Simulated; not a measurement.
# V2Mg2O8Li2, a composed functional: a self-consistent calculation at fixed positions

Program: an electronic-structure code (development build), plane waves with its own PAW datasets. The cell is a slab in vacuum. It was generated, and needn't be a real material.

## Input

Lengths are in Å, energies in eV and positions fractional. Keys for the starting density, mixing and convergence are left out.

```yaml
crystal:
  lattice:
    - [8.278493, 0.0, 0.0]
    - [3.338642, 7.217223, 0.0]
    - [0.0, 0.0, 19.03974698]
  atoms:
    - { symbol: V, position: [0.794707, 0.466005, 0.54692312], spin: 2.0 }
    - { symbol: V, position: [0.701453, 0.979932, 0.48181668], spin: -2.0 }
    - { symbol: Mg, position: [0.248471, 0.210039, 0.51688294] }
    - { symbol: Mg, position: [0.433058, 0.450322, 0.4464345] }
    - { symbol: O, position: [0.608819, 0.569708, 0.48449171] }
    - { symbol: O, position: [0.881974, 0.883971, 0.54733569] }
    - { symbol: O, position: [0.383338, 0.39366, 0.54428657] }
    - { symbol: O, position: [0.110617, 0.053845, 0.47962314] }
    - { symbol: O, position: [0.680942, 0.186225, 0.44736795] }
    - { symbol: O, position: [0.994325, 0.446171, 0.52135416] }
    - { symbol: O, position: [0.220242, 0.705912, 0.44909969] }
    - { symbol: O, position: [0.507401, 0.985813, 0.51155436] }
    - { symbol: Li, position: [0.49062, 0.787003, 0.5535655] }
    - { symbol: Li, position: [0.012691, 0.672213, 0.47825564] }
kpoints:
  mp_grid: { grid: [3, 3, 1], shift: [0.5, 0.0, 0.0] }
magnetization:
  spin_polarized: true
scf:
  occupations: { method: gaussian, width: 0.0179 }
hamiltonian:
  pseudopotentials: { kind: paw }
  xc:
    exchange: { pbe: { weight: 1.0, kappa: 0.722, mu: 0.2617 } }
    correlation: pbe
efield:
  axis: 3
  dipole_correction: true
  amplitude: 0.067
basis:
  ecutwfc: 420
```

## Result

- Free energy: -14671.6720 eV per cell, -1047.9766 eV per atom (its zero depends on the PAW datasets)
- Energy extrapolated to zero smearing: -14671.6713 eV per cell
- Valence electrons: 100
- k-points at the start of the run: 5
- Spin: collinear
- Total spin moment of the cell: about 0.0 μB

Electrons near each atom are the smooth valence density's integral over a sphere (radii in Å: V 1.40, Mg 1.40, O 0.95, Li 1.40). The spheres may overlap, only waves up to 11 Å⁻¹ are summed, and the values aren't ionic charges. The spin moments are the program's own, from other spheres that don't overlap.

| Atom | Electrons | Spin moment, μB |
|---|---|---|
| V 1 | 12.92 | 1.04 |
| V 2 | 13.68 | 0.32 |
| Mg 3 | 9.01 | 0.01 |
| Mg 4 | 9.20 | 0.00 |
| O 5 | 5.58 | -0.10 |
| O 6 | 5.50 | -0.06 |
| O 7 | 5.44 | -0.48 |
| O 8 | 5.27 | -0.96 |
| O 9 | 5.63 | -0.03 |
| O 10 | 5.72 | -0.07 |
| O 11 | 5.38 | -0.67 |
| O 12 | 5.76 | -0.02 |
| Li 13 | 3.05 | 0.01 |
| Li 14 | 3.15 | 0.00 |

Long-wave Fourier components of the smooth valence density, as its integral over the cell times exp(-iG·r), in electrons:

| h k l | d, Å | Re | Im |
|---|---|---|---|
| 0 0 1 | 19.040 | -96.3 | 0.02 |
| 0 0 2 | 9.520 | 85.9 | -0.10 |
| 1 0 0 | 7.513 | -9.75 | 9.15 |
| 0 1 0 | 7.217 | -5.70 | -7.95 |
| 1 0 1 | 6.989 | 6.74 | -5.17 |
| 1 0 -1 | 6.989 | 11.8 | -12.3 |
| 1 1 0 | 6.832 | -3.74 | 8.63 |
| 0 1 1 | 6.749 | 5.36 | 5.82 |
| 0 1 -1 | 6.749 | 4.42 | 9.75 |
| 1 1 1 | 6.430 | 9.84 | -15.0 |
| 1 1 -1 | 6.430 | -0.96 | -0.88 |
| 0 0 3 | 6.347 | -70.5 | 0.28 |
| 1 0 2 | 5.898 | -3.37 | 0.94 |
| 1 0 -2 | 5.898 | -12.3 | 14.1 |

This state isn't known to be the ground state.
